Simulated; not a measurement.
# TmSn3, PBE +U: a self-consistent calculation at fixed positions

Program: an electronic-structure code (development build), plane waves with its own PAW datasets. The cell is a known structure type with other elements put in, at an estimated volume. It was generated, and needn't be a real material.

## Input

Lengths are in Å, energies in eV and positions fractional. Keys for the starting density, mixing and convergence are left out.

```yaml
crystal:
  lattice:
    - [4.47598, 0.0, 0.0]
    - [0.0, 4.47598, 0.0]
    - [0.0, 0.0, 4.47598]
  atoms:
    - { symbol: Tm, position: [0.0, 0.0, 0.0] }
    - { symbol: Sn, position: [0.0, 0.5, 0.5] }
    - { symbol: Sn, position: [0.5, 0.0, 0.5] }
    - { symbol: Sn, position: [0.5, 0.5, 0.0] }
kpoints:
  mp_grid: { grid: [4, 4, 4], shift: [0.5, 0.5, 0.5] }
magnetization:
  spin_polarized: false
scf:
  occupations: { method: gaussian, width: 0.2683 }
hamiltonian:
  pseudopotentials: { kind: paw }
  xc: pbe
  hubbard:
    projectors: all-electron-ortho-atomic
    sites: [{ species: Tm, l: f, u_eff: 7.47 }]
basis:
  ecutwfc: 420
```

## Result

- Free energy: -30982.7345 eV per cell, -7745.6836 eV per atom (its zero depends on the PAW datasets)
- Energy extrapolated to zero smearing: -30982.6577 eV per cell
- Valence electrons: 65
- k-points at the start of the run: 32 (the crystal's symmetry wasn't imposed)
- Spin: not polarised

Electrons near each atom are the smooth valence density's integral over a sphere (radii in Å: Tm 1.40, Sn 1.40). The spheres may overlap, only waves up to 11 Å⁻¹ are summed, and the values aren't ionic charges.

| Atom | Electrons |
|---|---|
| Tm 1 | 21.02 |
| Sn 2 | 12.40 |
| Sn 3 | 12.40 |
| Sn 4 | 12.40 |

Eigenvalues of the Hubbard occupation matrices (for one spin):

- Tm 1 4f: 0.36 0.99 0.99 1.00 1.00 1.00 1.00

Long-wave Fourier components of the smooth valence density, as its integral over the cell times exp(-iG·r), in electrons:

| h k l | d, Å | Re | Im |
|---|---|---|---|
| 0 0 1 | 4.476 | 8.28 | 0.00 |
| 0 1 0 | 4.476 | 8.28 | 0.00 |
| 1 0 0 | 4.476 | 8.27 | 0.00 |
| 0 1 1 | 3.165 | 7.68 | 0.00 |
| 0 1 -1 | 3.165 | 7.68 | 0.00 |
| 1 0 1 | 3.165 | 7.68 | 0.00 |
| 1 0 -1 | 3.165 | 7.68 | 0.00 |
| 1 1 0 | 3.165 | 7.68 | 0.00 |
| 1 -1 0 | 3.165 | 7.68 | 0.00 |
| 1 1 1 | 2.584 | 35.5 | 0.00 |
| 1 1 -1 | 2.584 | 35.5 | 0.00 |
| 1 -1 1 | 2.584 | 35.5 | 0.00 |
| 1 -1 -1 | 2.584 | 35.5 | 0.00 |
| 0 0 2 | 2.238 | 30.9 | 0.00 |

This state isn't known to be the ground state.
